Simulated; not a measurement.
# BrIr2Si2, r2SCAN: a self-consistent calculation at fixed positions

Program: an electronic-structure code (development build), plane waves with its own PAW datasets. The cell is a known structure type with other elements put in, then strained and with its atoms displaced. It was generated, and needn't be a real material.

## Input

Lengths are in Å, energies in eV and positions fractional. Keys for the starting density, mixing and convergence are left out.

```yaml
crystal:
  lattice:
    - [-0.02414, 4.351754, 0.114119]
    - [4.280721, -0.02414, -0.004076]
    - [2.132968, 2.032859, -4.809302]
  atoms:
    - { symbol: Br, position: [0.022896, 0.975453, 0.989631] }
    - { symbol: Ir, position: [0.737107, 0.234618, 0.48998] }
    - { symbol: Ir, position: [0.250246, 0.748823, 0.487665] }
    - { symbol: Si, position: [0.367538, 0.336725, 0.286357] }
    - { symbol: Si, position: [0.641596, 0.595153, 0.752767] }
kpoints:
  mp_grid: { grid: [5, 5, 4], shift: [0.5, 0.0, 0.0] }
magnetization:
  spin_polarized: false
scf:
  occupations: { method: fermi_dirac }
  lower_state_search: "off"
hamiltonian:
  pseudopotentials: { kind: paw }
  xc: r2scan
basis:
  ecutwfc: 500
```

## Result

- Free energy: -27968.5700 eV per cell, -5593.7140 eV per atom (its zero depends on the PAW datasets)
- Energy extrapolated to zero smearing: -27968.5366 eV per cell
- Valence electrons: 49
- k-points at the start of the run: 51
- Spin: not polarised

Electrons near each atom are the smooth valence density's integral over a sphere (radii in Å: Br 1.40, Ir 1.40, Si 1.40). The spheres may overlap, only waves up to 11 Å⁻¹ are summed, and the values aren't ionic charges.

| Atom | Electrons |
|---|---|
| Br 1 | 6.02 |
| Ir 2 | 16.09 |
| Ir 3 | 16.07 |
| Si 4 | 3.98 |
| Si 5 | 3.43 |

Long-wave Fourier components of the smooth valence density, as its integral over the cell times exp(-iG·r), in electrons:

| h k l | d, Å | Re | Im |
|---|---|---|---|
| 0 0 1 | 4.859 | -22.8 | -1.56 |
| 1 0 0 | 4.049 | 0.64 | -0.59 |
| 0 1 1 | 3.920 | 0.76 | 0.59 |
| 0 1 0 | 3.915 | 2.74 | 0.14 |
| 1 0 1 | 3.892 | 2.51 | 0.16 |
| 1 -1 0 | 3.067 | -15.5 | -1.21 |
| 1 1 1 | 3.033 | -14.9 | -2.93 |
| 1 0 -1 | 2.666 | 4.22 | -0.43 |
| 1 -1 -1 | 2.640 | 19.1 | -2.09 |
| 1 1 0 | 2.616 | 19.0 | 1.61 |
| 0 1 2 | 2.585 | 3.54 | 0.69 |
| 0 1 -1 | 2.581 | 2.14 | 0.50 |
| 1 -1 1 | 2.550 | 18.4 | 0.57 |
| 1 0 2 | 2.534 | 2.48 | -0.33 |

This state isn't known to be the ground state.
